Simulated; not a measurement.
# C4N2H4, r2SCAN: a self-consistent calculation at fixed positions

Program: an electronic-structure code (development build), plane waves with its own PAW datasets. The system is an isolated atom, molecule or cluster in a periodic box.

## Input

Lengths are in Å, energies in eV and positions fractional. Keys for the starting density, mixing and convergence are left out.

```yaml
crystal:
  lattice:
    - [13.754565, 0.0, 0.0]
    - [0.0, 11.792605, 0.0]
    - [0.0, 0.0, 12.493226]
  atoms:
    - { symbol: C, position: [0.411893005, 0.44169846, 0.554467315] }
    - { symbol: "N", position: [0.423595004, 0.511190319, 0.470432127] }
    - { symbol: C, position: [0.50672686, 0.554315284, 0.441386447] }
    - { symbol: C, position: [0.5881315, 0.51435816, 0.493514203] }
    - { symbol: C, position: [0.591069149, 0.430929665, 0.579103348] }
    - { symbol: "N", position: [0.485039793, 0.399787812, 0.605968694] }
    - { symbol: H, position: [0.34037654, 0.397005684, 0.582201276] }
    - { symbol: H, position: [0.509506649, 0.602994316, 0.374741575] }
    - { symbol: H, position: [0.65962346, 0.534854563, 0.471528751] }
    - { symbol: H, position: [0.652541586, 0.402049533, 0.625258425] }
kpoints:
  mp_grid: { grid: [1, 1, 1], shift: [0.0, 0.0, 0.0] }
magnetization:
  spin_polarized: false
scf:
  occupations: { method: fermi_dirac }
  lower_state_search: "off"
hamiltonian:
  pseudopotentials: { kind: paw }
  xc: r2scan
basis:
  ecutwfc: 500
```

## Result

- Free energy: -1837.3122 eV per cell, -183.7312 eV per atom (its zero depends on the PAW datasets)
- Energy extrapolated to zero smearing: -1837.3122 eV per cell
- Valence electrons: 30
- k-points at the start of the run: 1
- Spin: not polarised

Electrons near each atom are the smooth valence density's integral over a sphere (radii in Å: C 1.06, N 1.02, H 0.66). The spheres may overlap, only waves up to 11 Å⁻¹ are summed, and the values aren't ionic charges.

| Atom | Electrons |
|---|---|
| C 1 | 5.01 |
| N 2 | 5.55 |
| C 3 | 5.03 |
| C 4 | 4.67 |
| C 5 | 4.29 |
| N 6 | 5.29 |
| H 7 | 0.78 |
| H 8 | 0.98 |
| H 9 | 0.94 |
| H 10 | 0.87 |

Long-wave Fourier components of the smooth valence density, as its integral over the cell times exp(-iG·r), in electrons:

| h k l | d, Å | Re | Im |
|---|---|---|---|
| 1 0 0 | 13.755 | -25.6 | 0.22 |
| 0 0 1 | 12.493 | -26.3 | 4.04 |
| 0 1 0 | 11.793 | -26.6 | -4.28 |
| 1 0 1 | 9.248 | 22.1 | -3.33 |
| 1 0 -1 | 9.248 | 22.7 | 3.15 |
| 1 1 0 | 8.953 | 22.3 | 3.26 |
| 1 -1 0 | 8.953 | 23.1 | -3.70 |
| 0 1 1 | 8.576 | 28.0 | 0.22 |
| 0 1 -1 | 8.576 | 18.9 | 6.30 |
| 1 1 1 | 7.277 | -23.2 | -0.04 |
| 1 1 -1 | 7.277 | -15.9 | -5.01 |
| 1 -1 1 | 7.277 | -16.2 | 5.07 |
| 1 -1 -1 | 7.277 | -24.7 | 0.40 |
| 2 0 0 | 6.877 | 15.4 | 0.28 |

This state isn't known to be the ground state.
